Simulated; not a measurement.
# Ga2Pt2Sr5IN, r2SCAN: a self-consistent calculation at fixed positions

Program: an electronic-structure code (development build), plane waves with its own PAW datasets. The cell is a stack of two films. It was generated, and needn't be a real material.

## Input

Lengths are in Å, energies in eV and positions fractional. Keys for the starting density, mixing and convergence are left out.

```yaml
crystal:
  lattice:
    - [4.067952, -0.003472, -0.019285]
    - [1.024478, 9.259798, 0.129773]
    - [-0.043427, 0.137243, 9.299956]
  atoms:
    - { symbol: Ga, position: [0.219029, 0.517061, 0.371849] }
    - { symbol: Ga, position: [0.974492, 0.032345, 0.537454] }
    - { symbol: Pt, position: [0.693873, 0.653761, 0.381866] }
    - { symbol: Pt, position: [0.584333, 0.879836, 0.468494] }
    - { symbol: Sr, position: [0.057814, 0.850976, 0.146618] }
    - { symbol: Sr, position: [0.463682, 0.166481, 0.266507] }
    - { symbol: Sr, position: [0.776967, 0.479077, 0.065941] }
    - { symbol: I, position: [0.984743, 0.986929, 0.856413] }
    - { symbol: Sr, position: [0.07436, 0.743414, 0.702429] }
    - { symbol: Sr, position: [0.504032, 0.109861, 0.705324] }
    - { symbol: "N", position: [0.514606, 0.499853, 0.850203] }
kpoints:
  mp_grid: { grid: [5, 2, 2], shift: [0.0, 0.5, 0.5] }
magnetization:
  spin_polarized: false
scf:
  occupations: { method: fermi_dirac, width: 0.0583 }
  lower_state_search: "off"
hamiltonian:
  pseudopotentials: { kind: paw }
  xc: r2scan
basis:
  ecutwfc: 500
```

## Result

- Free energy: -58340.3878 eV per cell, -5303.6716 eV per atom (its zero depends on the PAW datasets)
- Energy extrapolated to zero smearing: -58340.3423 eV per cell
- Valence electrons: 134
- k-points at the start of the run: 10
- Spin: not polarised

Electrons near each atom are the smooth valence density's integral over a sphere (radii in Å: Ga 1.40, Pt 1.40, Sr 1.40, I 1.40, N 1.02). The spheres may overlap, only waves up to 11 Å⁻¹ are summed, and the values aren't ionic charges.

| Atom | Electrons |
|---|---|
| Ga 1 | 12.11 |
| Ga 2 | 12.39 |
| Pt 3 | 17.26 |
| Pt 4 | 17.29 |
| Sr 5 | 8.04 |
| Sr 6 | 8.00 |
| Sr 7 | 8.15 |
| I 8 | 15.48 |
| Sr 9 | 8.10 |
| Sr 10 | 8.43 |
| N 11 | 4.42 |

Long-wave Fourier components of the smooth valence density, as its integral over the cell times exp(-iG·r), in electrons:

| h k l | d, Å | Re | Im |
|---|---|---|---|
| 0 0 1 | 9.297 | -29.7 | -6.81 |
| 0 1 0 | 9.258 | 20.8 | 27.4 |
| 0 1 1 | 6.658 | -1.47 | 8.31 |
| 0 1 -1 | 6.466 | -14.9 | -39.5 |
| 0 0 2 | 4.648 | 4.10 | 25.7 |
| 0 2 0 | 4.629 | 30.3 | -8.46 |
| 0 1 2 | 4.204 | -6.82 | -2.86 |
| 0 2 1 | 4.193 | 0.96 | 19.2 |
| 0 1 -2 | 4.106 | 15.7 | 20.7 |
| 0 2 -1 | 4.096 | 4.49 | 1.71 |
| 1 0 0 | 4.043 | 4.43 | 12.6 |
| 1 1 0 | 3.864 | 3.76 | 8.52 |
| 1 0 -1 | 3.725 | 10.3 | -16.7 |
| 1 0 1 | 3.691 | 15.2 | 7.89 |

This state isn't known to be the ground state.
